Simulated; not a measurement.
# Au2Sb2Cl8, r2SCAN: a self-consistent calculation at fixed positions

Program: an electronic-structure code (development build), plane waves with its own PAW datasets. The cell is a slab in vacuum. It was generated, and needn't be a real material.

## Input

Lengths are in Å, energies in eV and positions fractional. Keys for the starting density, mixing and convergence are left out.

```yaml
crystal:
  lattice:
    - [10.067815, 0.0, 0.0]
    - [-1.616918, 10.957209, 0.0]
    - [0.0, 0.0, 15.053981]
  atoms:
    - { symbol: Au, position: [0.550549, 0.855902, 0.163452] }
    - { symbol: Au, position: [0.036411, 0.652442, 0.052836] }
    - { symbol: Sb, position: [0.789847, 0.22496, 0.109666] }
    - { symbol: Sb, position: [0.259954, 0.028146, 0.026858] }
    - { symbol: Cl, position: [0.573392, 0.990289, 0.023594] }
    - { symbol: Cl, position: [0.971032, 0.531311, 0.205902] }
    - { symbol: Cl, position: [0.46194, 0.304671, 0.08191] }
    - { symbol: Cl, position: [0.139789, 0.251246, 0.181356] }
    - { symbol: Cl, position: [0.68621, 0.722377, 0.126517] }
    - { symbol: Cl, position: [0.946596, 0.972442, 0.21126] }
    - { symbol: Cl, position: [0.408371, 0.02778, 0.213145] }
    - { symbol: Cl, position: [0.202369, 0.78483, 0.107777] }
kpoints:
  mp_grid: { grid: [2, 2, 1], shift: [0.5, 0.0, 0.0] }
magnetization:
  spin_polarized: false
scf:
  occupations: { method: fermi_dirac }
  lower_state_search: "off"
hamiltonian:
  pseudopotentials: { kind: paw }
  xc: r2scan
basis:
  ecutwfc: 500
```

## Result

- Free energy: -47987.3556 eV per cell, -3998.9463 eV per atom (its zero depends on the PAW datasets)
- Energy extrapolated to zero smearing: -47987.1235 eV per cell
- Valence electrons: 124
- k-points at the start of the run: 2
- Spin: not polarised

Electrons near each atom are the smooth valence density's integral over a sphere (radii in Å: Au 1.40, Sb 1.40, Cl 1.28). The spheres may overlap, only waves up to 11 Å⁻¹ are summed, and the values aren't ionic charges.

| Atom | Electrons |
|---|---|
| Au 1 | 17.70 |
| Au 2 | 17.70 |
| Sb 3 | 12.50 |
| Sb 4 | 12.48 |
| Cl 5 | 6.06 |
| Cl 6 | 6.02 |
| Cl 7 | 5.99 |
| Cl 8 | 5.95 |
| Cl 9 | 6.21 |
| Cl 10 | 5.96 |
| Cl 11 | 6.03 |
| Cl 12 | 6.20 |

Long-wave Fourier components of the smooth valence density, as its integral over the cell times exp(-iG·r), in electrons:

| h k l | d, Å | Re | Im |
|---|---|---|---|
| 0 0 1 | 15.054 | 83.1 | -73.6 |
| 0 1 0 | 10.957 | 27.9 | 14.6 |
| 1 0 0 | 9.960 | 1.36 | -2.97 |
| 0 1 1 | 8.859 | 25.4 | -5.60 |
| 0 1 -1 | 8.859 | 8.24 | 26.2 |
| 1 0 1 | 8.306 | 5.95 | -4.63 |
| 1 0 -1 | 8.306 | -3.37 | -5.80 |
| 1 -1 0 | 7.972 | -30.1 | -8.50 |
| 0 0 2 | 7.527 | 10.2 | -77.2 |
| 1 -1 1 | 7.045 | -17.8 | 0.50 |
| 1 -1 -1 | 7.045 | -30.5 | -27.7 |
| 1 1 0 | 6.887 | -26.2 | -4.63 |
| 1 1 1 | 6.263 | -21.0 | 18.5 |
| 1 1 -1 | 6.263 | -6.61 | -15.9 |

This state isn't known to be the ground state.
